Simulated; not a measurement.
# NaMnOsZrF11, a composed functional: a self-consistent calculation at fixed positions

Program: an electronic-structure code (development build), plane waves with its own PAW datasets. The cell is a crystal's, with a point defect. It was generated, and needn't be a real material.

## Input

Lengths are in Å, energies in eV and positions fractional. Keys for the starting density, mixing and convergence are left out.

```yaml
crystal:
  lattice:
    - [4.347512, 3.275413, 0.116481]
    - [4.454581, -3.419716, 0.071157]
    - [3.165626, -0.100872, -6.777293]
  atoms:
    - { symbol: Na, position: [0.996016, 0.00019, 0.000951] }
    - { symbol: Mn, position: [0.994349, 0.000698, 0.497339] }
    - { symbol: Os, position: [0.500651, 0.495213, 0.767538] }
    - { symbol: Zr, position: [0.505249, 0.49533, 0.229918] }
    - { symbol: F, position: [0.488816, 0.507068, 0.499908] }
    - { symbol: F, position: [0.328441, 0.661487, 0.000181] }
    - { symbol: F, position: [0.660101, 0.333523, 0.99844] }
    - { symbol: F, position: [0.246447, 0.254406, 0.357105] }
    - { symbol: F, position: [0.750393, 0.740616, 0.650656] }
    - { symbol: F, position: [0.266943, 0.253496, 0.89607] }
    - { symbol: F, position: [0.730207, 0.730884, 0.115356] }
    - { symbol: F, position: [0.221756, 0.795587, 0.692605] }
    - { symbol: F, position: [0.193457, 0.775803, 0.310237] }
    - { symbol: F, position: [0.770792, 0.204428, 0.312425] }
    - { symbol: F, position: [0.805391, 0.220717, 0.691763] }
kpoints:
  mp_grid: { grid: [4, 4, 3], shift: [0.5, 0.5, 0.0] }
magnetization:
  spin_polarized: false
scf:
  occupations: { method: fermi_dirac }
  lower_state_search: "off"
hamiltonian:
  pseudopotentials: { kind: paw }
  xc: { exchange: r2scan, correlation: pbe }
total_charge: 2
basis:
  ecutwfc: 500
```

## Result

- Free energy: -29906.4164 eV per cell, -1993.7611 eV per atom (its zero depends on the PAW datasets)
- Energy extrapolated to zero smearing: -29906.2164 eV per cell
- Valence electrons: 127
- k-points at the start of the run: 24
- Spin: not polarised

Electrons near each atom are the smooth valence density's integral over a sphere (radii in Å: Na 1.40, Mn 1.40, Os 1.40, Zr 1.40, F 0.96). The spheres may overlap, only waves up to 11 Å⁻¹ are summed, and the values aren't ionic charges.

| Atom | Electrons |
|---|---|
| Na 1 | 8.40 |
| Mn 2 | 14.10 |
| Os 3 | 14.75 |
| Zr 4 | 10.71 |
| F 5 | 6.78 |
| F 6 | 6.76 |
| F 7 | 6.78 |
| F 8 | 6.75 |
| F 9 | 6.70 |
| F 10 | 6.70 |
| F 11 | 6.81 |
| F 12 | 6.70 |
| F 13 | 6.74 |
| F 14 | 6.79 |
| F 15 | 6.69 |

Long-wave Fourier components of the smooth valence density, as its integral over the cell times exp(-iG·r), in electrons:

| h k l | d, Å | Re | Im |
|---|---|---|---|
| 0 0 1 | 6.843 | -3.28 | 3.36 |
| 0 1 0 | 5.207 | -9.43 | -0.47 |
| 1 0 0 | 5.088 | -8.44 | 0.32 |
| 0 1 1 | 4.825 | -11.2 | -3.80 |
| 1 0 1 | 4.664 | -11.8 | -3.73 |
| 1 1 1 | 4.313 | -4.85 | 3.24 |
| 1 1 0 | 4.026 | 55.1 | 1.03 |
| 0 1 -1 | 3.688 | -7.09 | 2.94 |
| 1 0 -1 | 3.676 | -8.09 | 3.24 |
| 0 0 2 | 3.421 | 1.45 | 1.35 |
| 1 1 2 | 3.361 | -1.39 | 2.07 |
| 1 -1 0 | 3.346 | 36.4 | -0.28 |
| 0 1 2 | 3.301 | 39.7 | -0.40 |
| 1 0 2 | 3.227 | 38.1 | -1.56 |

This state isn't known to be the ground state.
